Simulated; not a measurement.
# H5Os3Ca2, r2SCAN: a self-consistent calculation at fixed positions

Program: an electronic-structure code (development build), plane waves with its own PAW datasets. The cell is a known structure type with other elements put in, then strained and with its atoms displaced. It was generated, and needn't be a real material.

## Input

Lengths are in Å, energies in eV and positions fractional. Keys for the starting density, mixing and convergence are left out.

```yaml
crystal:
  lattice:
    - [0.007046, 4.175173, -0.053896]
    - [0.557445, -2.155417, 5.421458]
    - [6.729286, -2.076066, 0.006163]
  atoms:
    - { symbol: H, position: [0.357067, 0.043493, 0.307405] }
    - { symbol: H, position: [0.115309, 0.009468, 0.727999] }
    - { symbol: H, position: [0.495525, 0.02099, 0.873307] }
    - { symbol: H, position: [0.56608, 0.011407, 0.108935] }
    - { symbol: H, position: [0.672746, 0.457776, 0.500904] }
    - { symbol: Os, position: [0.871448, 0.869333, 0.400448] }
    - { symbol: Os, position: [0.573275, 0.116092, 0.569399] }
    - { symbol: Os, position: [6.0e-06, 0.981979, 0.007259] }
    - { symbol: Ca, position: [0.090952, 0.470937, 0.252062] }
    - { symbol: Ca, position: [0.410556, 0.594439, 0.756627] }
kpoints:
  mp_grid: { grid: [5, 4, 3], shift: [0.0, 0.5, 0.0] }
magnetization:
  spin_polarized: false
scf:
  occupations: { method: fermi_dirac }
  lower_state_search: "off"
hamiltonian:
  pseudopotentials: { kind: paw }
  xc: r2scan
basis:
  ecutwfc: 500
```

## Result

- Free energy: -37908.8106 eV per cell, -3790.8811 eV per atom (its zero depends on the PAW datasets)
- Energy extrapolated to zero smearing: -37908.6883 eV per cell
- Valence electrons: 73
- k-points at the start of the run: 30
- Spin: not polarised

Electrons near each atom are the smooth valence density's integral over a sphere (radii in Å: H 0.66, Os 1.40, Ca 1.40). The spheres may overlap, only waves up to 11 Å⁻¹ are summed, and the values aren't ionic charges.

| Atom | Electrons |
|---|---|
| H 1 | 0.61 |
| H 2 | 0.53 |
| H 3 | 0.54 |
| H 4 | 0.53 |
| H 5 | 0.61 |
| Os 6 | 14.53 |
| Os 7 | 14.64 |
| Os 8 | 14.51 |
| Ca 9 | 8.34 |
| Ca 10 | 8.37 |

Long-wave Fourier components of the smooth valence density, as its integral over the cell times exp(-iG·r), in electrons:

| h k l | d, Å | Re | Im |
|---|---|---|---|
| 0 0 1 | 6.699 | -9.98 | -2.85 |
| 0 1 0 | 5.395 | 20.5 | 4.73 |
| 0 1 1 | 4.424 | 1.86 | 1.62 |
| 0 1 -1 | 4.010 | -4.29 | 2.14 |
| 1 -1 -1 | 3.800 | 11.2 | 6.22 |
| 1 0 0 | 3.751 | 7.09 | 5.81 |
| 1 -1 0 | 3.737 | 8.28 | 4.40 |
| 1 0 -1 | 3.669 | 10.1 | 8.08 |
| 0 0 2 | 3.349 | 7.33 | 1.94 |
| 1 -1 -2 | 2.995 | 9.54 | -25.6 |
| 0 1 2 | 2.983 | 13.0 | -3.22 |
| 1 0 1 | 2.982 | 12.8 | -25.2 |
| 1 -1 1 | 2.905 | 8.09 | 0.02 |
| 1 0 -2 | 2.862 | 7.22 | 1.43 |

This state isn't known to be the ground state.
